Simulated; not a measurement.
# Cr4S8Cd2, r2SCAN +U: a self-consistent calculation at fixed positions

Program: an electronic-structure code (development build), plane waves with its own PAW datasets. The cell is strained, with displaced atoms. It was generated, and needn't be a real material.

## Input

Lengths are in Å, energies in eV and positions fractional. Keys for the starting density, mixing and convergence are left out.

```yaml
crystal:
  lattice:
    - [-0.014515, 5.241263, 5.189629]
    - [5.127665, 0.011279, 5.163835]
    - [5.075808, 5.163611, 0.063137]
  atoms:
    - { symbol: Cr, position: [0.627473, 0.621813, 0.607262] }
    - { symbol: Cr, position: [0.141845, 0.61521, 0.627408] }
    - { symbol: Cr, position: [0.620129, 0.651362, 0.118585] }
    - { symbol: Cr, position: [0.615014, 0.142146, 0.627544] }
    - { symbol: S, position: [0.398055, 0.390514, 0.399618] }
    - { symbol: S, position: [0.42029, 0.841651, 0.852542] }
    - { symbol: S, position: [0.375217, 0.408138, 0.853665] }
    - { symbol: S, position: [0.852239, 0.443537, 0.851344] }
    - { symbol: S, position: [0.844578, 0.361455, 0.394397] }
    - { symbol: S, position: [0.84895, 0.853486, 0.879309] }
    - { symbol: S, position: [0.393442, 0.829986, 0.381432] }
    - { symbol: S, position: [0.843431, 0.868251, 0.42464] }
    - { symbol: Cd, position: [0.987872, 0.010284, 0.993337] }
    - { symbol: Cd, position: [0.256849, 0.223263, 0.271175] }
kpoints:
  mp_grid: { grid: [3, 3, 3], shift: [0.0, 0.0, 0.5] }
magnetization:
  spin_polarized: false
scf:
  occupations: { method: fermi_dirac }
  lower_state_search: "off"
hamiltonian:
  pseudopotentials: { kind: paw }
  xc: r2scan
  hubbard:
    projectors: all-electron-ortho-atomic
    sites: [{ species: Cr, l: d, u_eff: 4.21 }]
basis:
  ecutwfc: 500
```

## Result

- Free energy: -37303.8590 eV per cell, -2664.5614 eV per atom (its zero depends on the PAW datasets)
- Energy extrapolated to zero smearing: -37303.7533 eV per cell
- Valence electrons: 144
- k-points at the start of the run: 14
- Spin: not polarised

Electrons near each atom are the smooth valence density's integral over a sphere (radii in Å: Cr 1.40, S 1.32, Cd 1.40). The spheres may overlap, only waves up to 11 Å⁻¹ are summed, and the values aren't ionic charges.

| Atom | Electrons |
|---|---|
| Cr 1 | 13.31 |
| Cr 2 | 13.30 |
| Cr 3 | 13.47 |
| Cr 4 | 13.28 |
| S 5 | 5.50 |
| S 6 | 5.39 |
| S 7 | 5.43 |
| S 8 | 5.41 |
| S 9 | 5.43 |
| S 10 | 5.52 |
| S 11 | 5.58 |
| S 12 | 5.39 |
| Cd 13 | 18.76 |
| Cd 14 | 18.87 |

Eigenvalues of the Hubbard occupation matrices (for one spin):

- Cr 1 3d: 0.10 0.15 0.51 0.60 0.97
- Cr 2 3d: 0.07 0.23 0.28 0.84 0.97
- Cr 3 3d: 0.09 0.25 0.32 0.80 0.95
- Cr 4 3d: 0.07 0.23 0.32 0.76 0.98

Long-wave Fourier components of the smooth valence density, as its integral over the cell times exp(-iG·r), in electrons:

| h k l | d, Å | Re | Im |
|---|---|---|---|
| 1 0 0 | 5.991 | -6.43 | 3.81 |
| 1 1 1 | 5.969 | -6.01 | 0.68 |
| 0 1 0 | 5.952 | -1.24 | 3.24 |
| 0 0 1 | 5.873 | -5.68 | 3.88 |
| 1 0 1 | 5.196 | 2.34 | 4.74 |
| 1 1 0 | 5.144 | -0.35 | -1.85 |
| 0 1 1 | 5.109 | 2.61 | -0.92 |
| 2 1 1 | 3.688 | 31.4 | 1.34 |
| 1 -1 0 | 3.667 | 30.8 | 2.57 |
| 1 2 1 | 3.639 | 31.0 | 1.37 |
| 0 1 -1 | 3.625 | 30.4 | 8.31 |
| 1 1 2 | 3.619 | 30.8 | -0.80 |
| 1 0 -1 | 3.611 | 30.6 | 1.99 |
| 2 0 1 | 3.150 | 29.4 | 26.8 |

This state isn't known to be the ground state.
